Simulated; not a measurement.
# KCd4Na3, PBE0: a self-consistent calculation at fixed positions

Program: an electronic-structure code (development build), plane waves with its own PAW datasets. The cell is a known structure type with other elements put in, at an estimated volume. It was generated, and needn't be a real material.

## Input

Lengths are in Å, energies in eV and positions fractional. Keys for the starting density, mixing and convergence are left out.

```yaml
crystal:
  lattice:
    - [4.517819, 0.0, 0.0]
    - [-2.258909, 3.912551, 0.0]
    - [-2.258909, 1.304184, 12.239092]
  atoms:
    - { symbol: K, position: [0.5, 0.5, 0.5] }
    - { symbol: Cd, position: [0.09027, 0.90973, 0.27081] }
    - { symbol: Cd, position: [0.90973, 0.09027, 0.72919] }
    - { symbol: Cd, position: [0.30177, 0.69823, 0.90531] }
    - { symbol: Cd, position: [0.69823, 0.30177, 0.09469] }
    - { symbol: Na, position: [0.22904, 0.77096, 0.68712] }
    - { symbol: Na, position: [0.77096, 0.22904, 0.31288] }
    - { symbol: Na, position: [0.0, 0.0, 0.0] }
kpoints:
  mp_grid: { grid: [3, 3, 1], shift: [0, 0, 0] }
magnetization:
  spin_polarized: false
scf:
  occupations: { method: fermi_dirac }
hamiltonian:
  pseudopotentials: { kind: paw }
  xc: pbe0
basis:
  ecutwfc: 420
```

## Result

The hybrid ran on the mesh above. Its free energy and density were then corrected to a 5×5×2 mesh, by adding the change that a PBE run showed between the two meshes.

- Free energy: -39025.5335 eV per cell, -4878.1917 eV per atom (its zero depends on the PAW datasets)
- Valence electrons: 116
- k-points at the start of the run: 4
- Spin: not polarised

Electrons near each atom are the smooth valence density's integral over a sphere (radii in Å: K 1.40, Cd 1.40, Na 1.40). The spheres may overlap, only waves up to 11 Å⁻¹ are summed, and the values aren't ionic charges.

| Atom | Electrons |
|---|---|
| K 1 | 7.85 |
| Cd 2 | 18.74 |
| Cd 3 | 18.74 |
| Cd 4 | 18.70 |
| Cd 5 | 18.70 |
| Na 6 | 8.54 |
| Na 7 | 8.54 |
| Na 8 | 8.47 |

Long-wave Fourier components of the smooth valence density, as its integral over the cell times exp(-iG·r), in electrons:

| h k l | d, Å | Re | Im |
|---|---|---|---|
| 0 0 1 | 12.239 | 20.7 | 0.00 |
| 0 0 2 | 6.120 | -17.2 | 0.00 |
| 0 0 3 | 4.080 | 20.1 | 0.00 |
| 1 -1 -1 | 3.890 | 19.4 | 0.00 |
| 0 1 0 | 3.890 | 19.4 | 0.00 |
| 1 0 0 | 3.890 | 19.4 | 0.00 |
| 1 0 -1 | 3.827 | -12.2 | 0.00 |
| 1 -1 0 | 3.827 | -12.2 | 0.00 |
| 0 1 1 | 3.827 | -12.2 | 0.00 |
| 0 1 -1 | 3.599 | 13.7 | 0.00 |
| 1 0 1 | 3.599 | 13.7 | 0.00 |
| 1 -1 -2 | 3.599 | 13.7 | 0.00 |
| 0 1 2 | 3.453 | -47.3 | 0.00 |
| 1 0 -2 | 3.453 | -47.3 | 0.00 |

This state isn't known to be the ground state.
